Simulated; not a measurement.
# Ti4Ge4, r2SCAN: a self-consistent calculation at fixed positions

Program: an electronic-structure code (development build), plane waves with its own PAW datasets. The cell is a known structure type with other elements put in, at an estimated volume. It was generated, and needn't be a real material.

## Input

Lengths are in Å, energies in eV and positions fractional. Keys for the starting density, mixing and convergence are left out.

```yaml
crystal:
  lattice:
    - [3.491128, 0.0, 0.0]
    - [-1.745564, 3.023408, 0.0]
    - [0.0, 0.0, 11.676844]
  atoms:
    - { symbol: Ti, position: [0.33333, 0.66667, 0.125] }
    - { symbol: Ti, position: [0.66666, 0.33333, 0.625] }
    - { symbol: Ti, position: [0.33333, 0.66667, 0.375] }
    - { symbol: Ti, position: [0.66667, 0.33334, 0.875] }
    - { symbol: Ge, position: [0.0, 0.0, 0.0] }
    - { symbol: Ge, position: [0.0, 0.0, 0.5] }
    - { symbol: Ge, position: [0.66667, 0.33333, 0.25] }
    - { symbol: Ge, position: [0.33334, 0.66667, 0.75] }
kpoints:
  mp_grid: { grid: [6, 6, 2], shift: [0.0, 0.0, 0.0] }
magnetization:
  spin_polarized: false
scf:
  occupations: { method: fermi_dirac }
  lower_state_search: "off"
hamiltonian:
  pseudopotentials: { kind: paw }
  xc: r2scan
basis:
  ecutwfc: 500
```

## Result

- Free energy: -27232.1173 eV per cell, -3404.0147 eV per atom (its zero depends on the PAW datasets)
- Energy extrapolated to zero smearing: -27232.0673 eV per cell
- Valence electrons: 104
- k-points at the start of the run: 14
- Spin: not polarised

Electrons near each atom are the smooth valence density's integral over a sphere (radii in Å: Ti 1.40, Ge 1.40). The spheres may overlap, only waves up to 11 Å⁻¹ are summed, and the values aren't ionic charges.

| Atom | Electrons |
|---|---|
| Ti 1 | 11.30 |
| Ti 2 | 11.30 |
| Ti 3 | 11.30 |
| Ti 4 | 11.30 |
| Ge 5 | 13.48 |
| Ge 6 | 13.48 |
| Ge 7 | 13.46 |
| Ge 8 | 13.46 |

Long-wave Fourier components of the smooth valence density, as its integral over the cell times exp(-iG·r), in electrons:

| h k l | d, Å | Re | Im |
|---|---|---|---|
| 0 0 2 | 5.838 | -0.06 | 0.00 |
| 0 1 0 | 3.023 | -4.96 | 0.00 |
| 1 0 0 | 3.023 | -4.96 | 0.00 |
| 1 -1 0 | 3.023 | -4.96 | 0.00 |
| 0 1 1 | 2.927 | 0.94 | 0.00 |
| 0 1 -1 | 2.927 | -0.94 | 0.00 |
| 1 0 1 | 2.927 | -0.94 | 0.00 |
| 1 0 -1 | 2.927 | 0.94 | 0.00 |
| 1 -1 1 | 2.927 | 0.94 | 0.00 |
| 1 -1 -1 | 2.927 | -0.94 | 0.00 |
| 0 0 4 | 2.919 | 10.0 | 0.00 |
| 0 1 2 | 2.685 | 27.3 | 0.00 |
| 0 1 -2 | 2.685 | 27.3 | 0.00 |
| 1 0 2 | 2.685 | 27.3 | 0.00 |

This state isn't known to be the ground state.
